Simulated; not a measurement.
# Tb2B4Ag4, PBE: a self-consistent calculation at fixed positions

Program: an electronic-structure code (development build), plane waves with its own PAW datasets. The cell is a known structure type with other elements put in, at an estimated volume. It was generated, and needn't be a real material.

## Input

Lengths are in Å, energies in eV and positions fractional. Keys for the starting density, mixing and convergence are left out.

```yaml
crystal:
  lattice:
    - [3.89523495, 3.89523495, 0.0]
    - [-3.89523495, 3.89523495, 0.0]
    - [1.94761798, 1.94761798, -5.05659967]
  atoms:
    - { symbol: Tb, position: [0.0, 0.0, 0.0], spin: 6.0 }
    - { symbol: Tb, position: [0.5, 0.5, 0.0], spin: 6.0 }
    - { symbol: B, position: [0.3963, 0.0, 0.2074] }
    - { symbol: B, position: [0.8963, 0.5, 0.2074] }
    - { symbol: B, position: [0.1037, 0.5, 0.7926] }
    - { symbol: B, position: [0.6037, 0.0, 0.7926] }
    - { symbol: Ag, position: [0.0, 0.75, 0.5] }
    - { symbol: Ag, position: [0.5, 0.25, 0.5] }
    - { symbol: Ag, position: [0.0, 0.25, 0.5] }
    - { symbol: Ag, position: [0.5, 0.75, 0.5] }
kpoints:
  mp_grid: { grid: [4, 3, 4], shift: [0.0, 0.5, 0.0] }
magnetization:
  spin_polarized: true
scf:
  occupations: { method: fermi_dirac }
hamiltonian:
  pseudopotentials: { kind: paw }
  xc: pbe
basis:
  ecutwfc: 420
```

## Result

- Free energy: -50871.3678 eV per cell, -5087.1368 eV per atom (its zero depends on the PAW datasets)
- Energy extrapolated to zero smearing: -50871.1072 eV per cell
- Valence electrons: 126
- k-points at the start of the run: 26 (the crystal's symmetry wasn't imposed)
- Spin: collinear
- Total spin moment of the cell: about 12.1 μB

Electrons near each atom are the smooth valence density's integral over a sphere (radii in Å: Tb 1.40, B 1.15, Ag 1.40). The spheres may overlap, only waves up to 11 Å⁻¹ are summed, and the values aren't ionic charges. The spin moments are the program's own, from other spheres that don't overlap.

| Atom | Electrons | Spin moment, μB |
|---|---|---|
| Tb 1 | 16.68 | 5.93 |
| Tb 2 | 16.68 | 5.93 |
| B 3 | 2.50 | 0.00 |
| B 4 | 2.50 | 0.00 |
| B 5 | 2.50 | 0.00 |
| B 6 | 2.50 | 0.00 |
| Ag 7 | 18.31 | 0.00 |
| Ag 8 | 18.31 | 0.00 |
| Ag 9 | 18.31 | 0.00 |
| Ag 10 | 18.31 | 0.00 |

Long-wave Fourier components of the smooth valence density, as its integral over the cell times exp(-iG·r), in electrons:

| h k l | d, Å | Re | Im |
|---|---|---|---|
| 0 0 1 | 5.057 | -31.6 | 0.00 |
| 1 1 1 | 3.635 | 20.6 | 0.00 |
| 1 -1 1 | 3.635 | 20.6 | 0.00 |
| 1 1 0 | 3.635 | 20.6 | 0.00 |
| 1 -1 0 | 3.635 | 20.6 | 0.00 |
| 0 2 0 | 2.754 | -21.3 | 0.00 |
| 2 0 1 | 2.754 | -21.3 | 0.00 |
| 1 1 2 | 2.549 | 21.3 | 0.00 |
| 1 -1 2 | 2.549 | 21.3 | 0.00 |
| 1 1 -1 | 2.549 | 21.3 | 0.00 |
| 1 -1 -1 | 2.549 | 21.3 | 0.00 |
| 0 0 2 | 2.528 | 60.2 | 0.00 |
| 2 0 2 | 2.419 | 61.6 | 0.00 |
| 0 2 1 | 2.419 | 61.6 | 0.00 |

This state isn't known to be the ground state. An open f shell has many self-consistent states, and a run often ends in a higher one.
